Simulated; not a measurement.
# W2Eu2O8, PBE: a self-consistent calculation at fixed positions

Program: an electronic-structure code (development build), plane waves with its own PAW datasets. The cell is strained, with displaced atoms. It was generated, and needn't be a real material.

## Input

Lengths are in Å, energies in eV and positions fractional. Keys for the starting density, mixing and convergence are left out.

```yaml
crystal:
  lattice:
    - [0.000134, 5.442572, 0.000941]
    - [5.44394, 0.000134, -0.000499]
    - [2.722588, 2.720315, -6.007329]
  atoms:
    - { symbol: W, position: [0.381542, 0.128837, 0.755451] }
    - { symbol: W, position: [0.621796, 0.873862, 0.249444] }
    - { symbol: Eu, position: [0.88217, 0.632987, 0.745427] }
    - { symbol: Eu, position: [0.12349, 0.366768, 0.2389] }
    - { symbol: O, position: [0.229287, 0.339009, 0.58003] }
    - { symbol: O, position: [0.84386, 0.19934, 0.095924] }
    - { symbol: O, position: [0.6906, 0.064695, 0.595302] }
    - { symbol: O, position: [0.56742, 0.706876, 0.083408] }
    - { symbol: O, position: [0.779484, 0.665484, 0.408426] }
    - { symbol: O, position: [0.154385, 0.792281, 0.912909] }
    - { symbol: O, position: [0.299119, 0.931006, 0.421079] }
    - { symbol: O, position: [0.415733, 0.251053, 0.945115] }
kpoints:
  mp_grid: { grid: [4, 4, 3], shift: [0.0, 0.0, 0.0] }
magnetization:
  spin_polarized: false
scf:
  occupations: { method: fermi_dirac, width: 0.0999 }
  lower_state_search: "off"
hamiltonian:
  pseudopotentials: { kind: paw }
  xc: pbe
basis:
  ecutwfc: 420
```

## Result

- Free energy: -42840.0420 eV per cell, -3570.0035 eV per atom (its zero depends on the PAW datasets)
- Energy extrapolated to zero smearing: -42839.1356 eV per cell
- Valence electrons: 110
- k-points at the start of the run: 26
- Spin: not polarised

Electrons near each atom are the smooth valence density's integral over a sphere (radii in Å: W 1.40, Eu 1.40, O 0.95). The spheres may overlap, only waves up to 11 Å⁻¹ are summed, and the values aren't ionic charges.

| Atom | Electrons |
|---|---|
| W 1 | 13.86 |
| W 2 | 13.81 |
| Eu 3 | 14.68 |
| Eu 4 | 14.70 |
| O 5 | 5.74 |
| O 6 | 5.75 |
| O 7 | 5.80 |
| O 8 | 5.72 |
| O 9 | 5.80 |
| O 10 | 5.71 |
| O 11 | 5.74 |
| O 12 | 5.79 |

Long-wave Fourier components of the smooth valence density, as its integral over the cell times exp(-iG·r), in electrons:

| h k l | d, Å | Re | Im |
|---|---|---|---|
| 0 0 1 | 6.008 | 1.41 | -1.04 |
| 0 1 1 | 4.959 | -1.13 | -0.73 |
| 0 1 0 | 4.958 | 2.82 | -0.01 |
| 1 0 0 | 4.958 | -1.54 | -0.87 |
| 1 0 1 | 4.957 | 1.48 | -0.77 |
| 1 1 1 | 3.849 | -3.87 | -0.71 |
| 1 -1 0 | 3.849 | 0.45 | -0.58 |
| 1 -1 -1 | 3.241 | -37.3 | 1.96 |
| 1 1 0 | 3.241 | -38.1 | 0.73 |
| 1 1 2 | 3.241 | 35.8 | 0.30 |
| 1 -1 1 | 3.240 | 35.9 | -1.25 |
| 0 1 2 | 3.226 | -6.91 | 1.06 |
| 1 0 -1 | 3.226 | -4.21 | -1.34 |
| 0 1 -1 | 3.226 | -2.95 | -2.15 |

This state isn't known to be the ground state.
